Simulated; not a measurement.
# Pd7As4, a composed functional +U: a self-consistent calculation at fixed positions

Program: an electronic-structure code (development build), plane waves with its own PAW datasets. The cell is a crystal's, with a point defect. It was generated, and needn't be a real material.

## Input

Lengths are in Å, energies in eV and positions fractional. Keys for the starting density, mixing and convergence are left out.

```yaml
crystal:
  lattice:
    - [3.171157, -0.068811, -0.021273]
    - [1.76417, -8.663697, -0.065064]
    - [0.04311, -0.042497, -6.650932]
  atoms:
    - { symbol: Pd, position: [0.96377, 0.06306, 0.006147] }
    - { symbol: Pd, position: [0.152772, 0.674368, 0.879756] }
    - { symbol: Pd, position: [0.866061, 0.333745, 0.381835] }
    - { symbol: Pd, position: [0.307639, 0.359127, 0.041531] }
    - { symbol: Pd, position: [0.639423, 0.657566, 0.532536] }
    - { symbol: Pd, position: [0.599601, 0.82668, 0.168237] }
    - { symbol: Pd, position: [0.427693, 0.164872, 0.664443] }
    - { symbol: As, position: [0.518895, 0.88331, 0.824274] }
    - { symbol: As, position: [0.465893, 0.107014, 0.329648] }
    - { symbol: As, position: [0.230066, 0.59115, 0.267728] }
    - { symbol: As, position: [0.781601, 0.418887, 0.758577] }
kpoints:
  mp_grid: { grid: [6, 2, 3], shift: [0.0, 0.0, 0.5] }
magnetization:
  spin_polarized: false
scf:
  occupations: { method: fermi_dirac, width: 0.0217 }
  lower_state_search: "off"
hamiltonian:
  pseudopotentials: { kind: paw }
  xc: { exchange: r2scan, correlation: pbesol }
  hubbard: { projectors: atomic, sites: [{ species: Pd, l: d, u_eff: 0.56 }] }
basis:
  ecutwfc: 500
```

## Result

- Free energy: -68440.8510 eV per cell, -6221.8955 eV per atom (its zero depends on the PAW datasets)
- Energy extrapolated to zero smearing: -68440.8476 eV per cell
- Valence electrons: 186
- k-points at the start of the run: 20
- Spin: not polarised

Electrons near each atom are the smooth valence density's integral over a sphere (radii in Å: Pd 1.40, As 1.40). The spheres may overlap, only waves up to 11 Å⁻¹ are summed, and the values aren't ionic charges.

| Atom | Electrons |
|---|---|
| Pd 1 | 17.43 |
| Pd 2 | 17.52 |
| Pd 3 | 17.45 |
| Pd 4 | 17.44 |
| Pd 5 | 17.48 |
| Pd 6 | 17.50 |
| Pd 7 | 17.43 |
| As 8 | 14.46 |
| As 9 | 14.26 |
| As 10 | 14.29 |
| As 11 | 14.16 |

Eigenvalues of the Hubbard occupation matrices (for one spin):

- Pd 1 4d: 0.92 0.96 0.97 0.97 0.99
- Pd 2 4d: 0.92 0.95 0.97 0.97 0.99
- Pd 3 4d: 0.92 0.95 0.96 0.97 0.99
- Pd 4 4d: 0.91 0.94 0.97 0.98 0.99
- Pd 5 4d: 0.91 0.94 0.97 0.98 0.99
- Pd 6 4d: 0.93 0.95 0.96 0.98 0.98
- Pd 7 4d: 0.92 0.97 0.97 0.97 0.98

Long-wave Fourier components of the smooth valence density, as the integral over the cell of the density times exp(-iG·r), in electrons:

| h k l | d, Å | Re | Im |
|---|---|---|---|
| 0 1 0 | 8.623 | -6.81 | -3.22 |
| 0 0 1 | 6.650 | 14.4 | -1.29 |
| 0 1 1 | 5.298 | 10.7 | 10.3 |
| 0 1 -1 | 5.235 | 15.7 | 9.36 |
| 0 2 0 | 4.311 | -13.9 | -9.80 |
| 0 2 1 | 3.638 | 10.9 | 21.6 |
| 0 2 -1 | 3.598 | 8.70 | 22.2 |
| 0 0 2 | 3.325 | -8.60 | 12.0 |
| 1 1 0 | 3.140 | -19.2 | -4.58 |
| 0 1 2 | 3.115 | -1.88 | -11.5 |
| 1 0 0 | 3.094 | -22.6 | 0.46 |
| 0 1 -2 | 3.090 | 2.34 | 0.70 |
| 0 3 0 | 2.874 | 16.4 | -18.3 |
| 1 1 1 | 2.856 | 17.8 | 23.0 |

This state isn't known to be the ground state.
